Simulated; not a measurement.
# OsHf, r2SCAN: a self-consistent calculation at fixed positions

Program: an electronic-structure code (development build), plane waves with its own PAW datasets. The cell matches entry 1523505 of the Crystallography Open Database, at 1.024 times its volume per atom.

## Input

Lengths are in Å, energies in eV and positions fractional. Keys for the starting density, mixing and convergence are left out.

```yaml
crystal:
  lattice:
    - [3.265127, 0.0, 0.0]
    - [0.0, 3.265127, 0.0]
    - [0.0, 0.0, 3.265127]
  atoms:
    - { symbol: Os, position: [0.5, 0.5, 0.5] }
    - { symbol: Hf, position: [0.0, 0.0, 0.0] }
kpoints:
  mp_grid: { grid: [6, 6, 6], shift: [0.0, 0.0, 0.0] }
magnetization:
  spin_polarized: false
scf:
  occupations: { method: fermi_dirac, width: 0.0508 }
  lower_state_search: "off"
hamiltonian:
  pseudopotentials: { kind: paw }
  xc: r2scan
basis:
  ecutwfc: 500
```

## Result

- Free energy: -27132.1979 eV per cell, -13566.0989 eV per atom (its zero depends on the PAW datasets)
- Energy extrapolated to zero smearing: -27132.1967 eV per cell
- Valence electrons: 42
- k-points at the start of the run: 20
- Spin: not polarised

Electrons near each atom are the smooth valence density's integral over a sphere (radii in Å: Os 1.40, Hf 1.40). The spheres may overlap, only waves up to 11 Å⁻¹ are summed, and the values aren't ionic charges.

| Atom | Electrons |
|---|---|
| Os 1 | 14.91 |
| Hf 2 | 24.14 |

Long-wave Fourier components of the smooth valence density, as its integral over the cell times exp(-iG·r), in electrons:

| h k l | d, Å | Re | Im |
|---|---|---|---|
| 0 0 1 | 3.265 | 8.45 | 0.00 |
| 0 1 0 | 3.265 | 8.45 | 0.00 |
| 1 0 0 | 3.265 | 8.45 | 0.00 |
| 0 1 1 | 2.309 | 20.6 | 0.00 |
| 0 1 -1 | 2.309 | 20.6 | 0.00 |
| 1 0 1 | 2.309 | 20.6 | 0.00 |
| 1 0 -1 | 2.309 | 20.6 | 0.00 |
| 1 1 0 | 2.309 | 20.6 | 0.00 |
| 1 -1 0 | 2.309 | 20.6 | 0.00 |
| 1 1 1 | 1.885 | 6.83 | 0.00 |
| 1 1 -1 | 1.885 | 6.83 | 0.00 |
| 1 -1 1 | 1.885 | 6.83 | 0.00 |
| 1 -1 -1 | 1.885 | 6.83 | 0.00 |
| 0 0 2 | 1.633 | 12.3 | 0.00 |

This state isn't known to be the ground state.
